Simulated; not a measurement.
# In2Sb4S8Cl2, r2SCAN: a self-consistent calculation at fixed positions

Program: an electronic-structure code (development build), plane waves with its own PAW datasets. The cell is a crystal's, with a point defect. It was generated, and needn't be a real material.

## Input

Lengths are in Å, energies in eV and positions fractional. Keys for the starting density, mixing and convergence are left out.

```yaml
crystal:
  lattice:
    - [0.109385, 3.998156, 0.113073]
    - [9.656453, -1.716855, -0.418427]
    - [-4.061582, 1.570362, -9.757904]
  atoms:
    - { symbol: In, position: [0.196004, 0.893799, 0.558548] }
    - { symbol: In, position: [0.828591, 0.115304, 0.437377] }
    - { symbol: Sb, position: [0.436539, 0.68403, 0.785438] }
    - { symbol: Sb, position: [0.53987, 0.316963, 0.221371] }
    - { symbol: Sb, position: [0.800644, 0.695946, 0.096646] }
    - { symbol: Sb, position: [0.214734, 0.316108, 0.904485] }
    - { symbol: S, position: [0.177736, 0.49517, 0.128764] }
    - { symbol: S, position: [0.823907, 0.497885, 0.87021] }
    - { symbol: S, position: [0.429805, 0.817461, 0.01625] }
    - { symbol: S, position: [0.587737, 0.16644, 0.976608] }
    - { symbol: Cl, position: [0.042583, 0.855852, 0.787526] }
    - { symbol: S, position: [0.955972, 0.154843, 0.223954] }
    - { symbol: Cl, position: [0.603777, 0.679223, 0.469293] }
    - { symbol: S, position: [0.379792, 0.322702, 0.53875] }
    - { symbol: S, position: [0.298694, 0.922209, 0.348806] }
    - { symbol: S, position: [0.711396, 0.075636, 0.652052] }
kpoints:
  mp_grid: { grid: [5, 2, 2], shift: [0.5, 0.5, 0.5] }
magnetization:
  spin_polarized: false
scf:
  occupations: { method: fermi_dirac }
  lower_state_search: "off"
hamiltonian:
  pseudopotentials: { kind: paw }
  xc: r2scan
basis:
  ecutwfc: 500
```

## Result

- Free energy: -46639.3526 eV per cell, -2914.9595 eV per atom (its zero depends on the PAW datasets)
- Energy extrapolated to zero smearing: -46639.3068 eV per cell
- Valence electrons: 148
- k-points at the start of the run: 10
- Spin: not polarised

Electrons near each atom are the smooth valence density's integral over a sphere (radii in Å: In 1.40, Sb 1.40, S 1.32, Cl 1.28). The spheres may overlap, only waves up to 11 Å⁻¹ are summed, and the values aren't ionic charges.

| Atom | Electrons |
|---|---|
| In 1 | 11.42 |
| In 2 | 11.44 |
| Sb 3 | 12.95 |
| Sb 4 | 12.94 |
| Sb 5 | 12.94 |
| Sb 6 | 12.95 |
| S 7 | 5.36 |
| S 8 | 5.32 |
| S 9 | 5.47 |
| S 10 | 5.30 |
| Cl 11 | 6.29 |
| S 12 | 5.40 |
| Cl 13 | 6.18 |
| S 14 | 5.13 |
| S 15 | 5.40 |
| S 16 | 5.36 |

Long-wave Fourier components of the smooth valence density, as its integral over the cell times exp(-iG·r), in electrons:

| h k l | d, Å | Re | Im |
|---|---|---|---|
| 0 0 1 | 9.947 | 8.72 | 0.69 |
| 0 1 0 | 9.092 | 2.58 | 1.24 |
| 0 1 -1 | 8.317 | -11.6 | 0.31 |
| 0 1 1 | 5.779 | -42.1 | 1.18 |
| 0 1 -2 | 5.197 | -2.54 | 1.17 |
| 0 0 2 | 4.974 | 6.92 | 2.59 |
| 0 2 -1 | 4.822 | -13.7 | 0.16 |
| 0 2 0 | 4.546 | -28.4 | 1.49 |
| 0 2 -2 | 4.158 | 1.08 | -1.09 |
| 1 0 0 | 3.949 | -10.8 | -1.82 |
| 0 1 2 | 3.834 | 19.8 | 0.95 |
| 1 -1 1 | 3.810 | -5.32 | -1.78 |
| 1 -1 0 | 3.789 | 9.99 | 1.28 |
| 1 0 1 | 3.751 | 15.0 | 0.08 |

This state isn't known to be the ground state.
